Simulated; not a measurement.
# I4F4O8, PBE: a self-consistent calculation at fixed positions

Program: an electronic-structure code (development build), plane waves with its own PAW datasets. The cell is disordered. It was generated, and needn't be a real material.

## Input

Lengths are in Å, energies in eV and positions fractional. Keys for the starting density, mixing and convergence are left out.

```yaml
crystal:
  lattice:
    - [6.959497, -0.390621, -0.428842]
    - [0.638871, 5.637301, -0.602057]
    - [1.4346, -0.311221, 6.754636]
  atoms:
    - { symbol: I, position: [0.519209, 0.173218, 0.862868] }
    - { symbol: I, position: [0.758705, 0.824032, 0.454517] }
    - { symbol: I, position: [0.105884, 0.095951, 0.670792] }
    - { symbol: I, position: [0.23263, 0.58726, 0.302292] }
    - { symbol: F, position: [0.922215, 0.652871, 0.073796] }
    - { symbol: F, position: [0.831304, 0.848518, 0.863171] }
    - { symbol: F, position: [0.895695, 0.373719, 0.286316] }
    - { symbol: F, position: [0.826335, 0.448781, 0.841487] }
    - { symbol: O, position: [0.426838, 0.149039, 0.387155] }
    - { symbol: O, position: [0.569503, 0.675968, 0.835009] }
    - { symbol: O, position: [0.767787, 0.087645, 0.135654] }
    - { symbol: O, position: [0.466998, 0.476813, 0.580194] }
    - { symbol: O, position: [0.100915, 0.044657, 0.120969] }
    - { symbol: O, position: [0.074987, 0.607149, 0.703895] }
    - { symbol: O, position: [0.523275, 0.856614, 0.143078] }
    - { symbol: O, position: [0.650396, 0.490443, 0.149495] }
kpoints:
  mp_grid: { grid: [3, 3, 3], shift: [0.5, 0.0, 0.0] }
magnetization:
  spin_polarized: false
scf:
  occupations: { method: fermi_dirac }
  lower_state_search: "off"
hamiltonian:
  pseudopotentials: { kind: paw }
  xc: pbe
basis:
  ecutwfc: 420
```

## Result

- Free energy: -37772.8436 eV per cell, -2360.8027 eV per atom (its zero depends on the PAW datasets)
- Energy extrapolated to zero smearing: -37772.4862 eV per cell
- Valence electrons: 144
- k-points at the start of the run: 14
- Spin: not polarised

Electrons near each atom are the smooth valence density's integral over a sphere (radii in Å: I 1.40, F 0.96, O 0.95). The spheres may overlap, only waves up to 11 Å⁻¹ are summed, and the values aren't ionic charges.

| Atom | Electrons |
|---|---|
| I 1 | 14.62 |
| I 2 | 14.61 |
| I 3 | 14.64 |
| I 4 | 14.60 |
| F 5 | 6.45 |
| F 6 | 6.47 |
| F 7 | 6.47 |
| F 8 | 6.45 |
| O 9 | 5.16 |
| O 10 | 5.13 |
| O 11 | 5.08 |
| O 12 | 5.15 |
| O 13 | 5.11 |
| O 14 | 5.14 |
| O 15 | 5.14 |
| O 16 | 5.11 |

Long-wave Fourier components of the smooth valence density, as the integral over the cell of the density times exp(-iG·r), in electrons:

| h k l | d, Å | Re | Im |
|---|---|---|---|
| 1 0 0 | 6.881 | 2.64 | 15.3 |
| 0 0 1 | 6.772 | 2.57 | -0.52 |
| 0 1 0 | 5.641 | 0.66 | 6.04 |
| 1 0 1 | 5.262 | -6.19 | 12.9 |
| 0 1 -1 | 4.656 | -9.77 | -15.7 |
| 1 1 0 | 4.552 | -12.3 | 10.1 |
| 1 0 -1 | 4.484 | -2.78 | 14.2 |
| 1 -1 0 | 4.196 | 9.94 | -4.82 |
| 0 1 1 | 4.072 | 11.4 | 6.09 |
| 1 -1 1 | 3.931 | 2.35 | 2.00 |
| 1 1 -1 | 3.785 | -3.98 | -1.58 |
| 1 1 1 | 3.770 | 5.25 | -6.21 |
| 2 0 0 | 3.441 | 2.68 | -5.55 |
| 0 0 2 | 3.386 | -17.5 | 7.18 |

This state isn't known to be the ground state.
